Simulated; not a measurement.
# Ag2La2, LDA with spin-orbit coupling: a self-consistent calculation at fixed positions

Program: an electronic-structure code (development build), plane waves with its own PAW datasets. The cell is strained, with displaced atoms. It was generated, and needn't be a real material.

## Input

Lengths are in Å, energies in eV and positions fractional. Keys for the starting density, mixing and convergence are left out.

```yaml
crystal:
  lattice:
    - [7.454736, -0.081123, 0.056442]
    - [-0.040561, 3.762198, 0.033547]
    - [0.028221, 0.033547, 3.848457]
  atoms:
    - { symbol: Ag, position: [0.017378, 0.023277, 0.011966] }
    - { symbol: Ag, position: [0.512936, 0.991447, 0.10875] }
    - { symbol: La, position: [0.240436, 0.438472, 0.572494] }
    - { symbol: La, position: [0.75544, 0.520338, 0.477811] }
kpoints:
  mp_grid: { grid: [3, 5, 5], shift: [0.5, 0.5, 0.5] }
magnetization:
  noncollinear: true
  spin_orbit: true
scf:
  occupations: { method: fermi_dirac, width: 0.0102 }
hamiltonian:
  pseudopotentials: { kind: paw_fr }
  xc: lda
basis:
  ecutwfc: 420
```

## Result

- Free energy: -27083.8725 eV per cell, -6770.9681 eV per atom (its zero depends on the PAW datasets)
- Energy extrapolated to zero smearing: -27083.8719 eV per cell
- Valence electrons: 60
- k-points at the start of the run: 38
- Spin: spinor wavefunctions, with every site's spin moment under 0.01 μB

Electrons near each atom are the smooth valence density's integral over a sphere (radii in Å: Ag 1.40, La 1.40). The spheres may overlap, only waves up to 11 Å⁻¹ are summed, and the values aren't ionic charges.

| Atom | Electrons |
|---|---|
| Ag 1 | 18.17 |
| Ag 2 | 18.12 |
| La 3 | 8.22 |
| La 4 | 8.21 |

Long-wave Fourier components of the smooth valence density, as its integral over the cell times exp(-iG·r), in electrons:

| h k l | d, Å | Re | Im |
|---|---|---|---|
| 1 0 0 | 7.453 | 0.81 | -0.48 |
| 0 0 1 | 3.848 | 15.4 | -8.69 |
| 0 1 0 | 3.761 | 18.3 | -2.73 |
| 2 0 0 | 3.726 | 17.6 | -5.79 |
| 1 0 1 | 3.440 | 6.01 | 6.71 |
| 1 0 -1 | 3.398 | -0.78 | -8.81 |
| 1 -1 0 | 3.388 | 2.07 | 2.14 |
| 1 1 0 | 3.329 | -3.21 | -3.45 |
| 0 1 1 | 2.714 | 27.3 | -9.59 |
| 2 0 1 | 2.697 | 25.0 | -12.8 |
| 2 -1 0 | 2.677 | 28.9 | -3.96 |
| 0 1 -1 | 2.666 | 25.0 | 8.39 |
| 2 0 -1 | 2.657 | 26.9 | 5.08 |
| 2 1 0 | 2.619 | 27.3 | -4.38 |

This state isn't known to be the ground state.
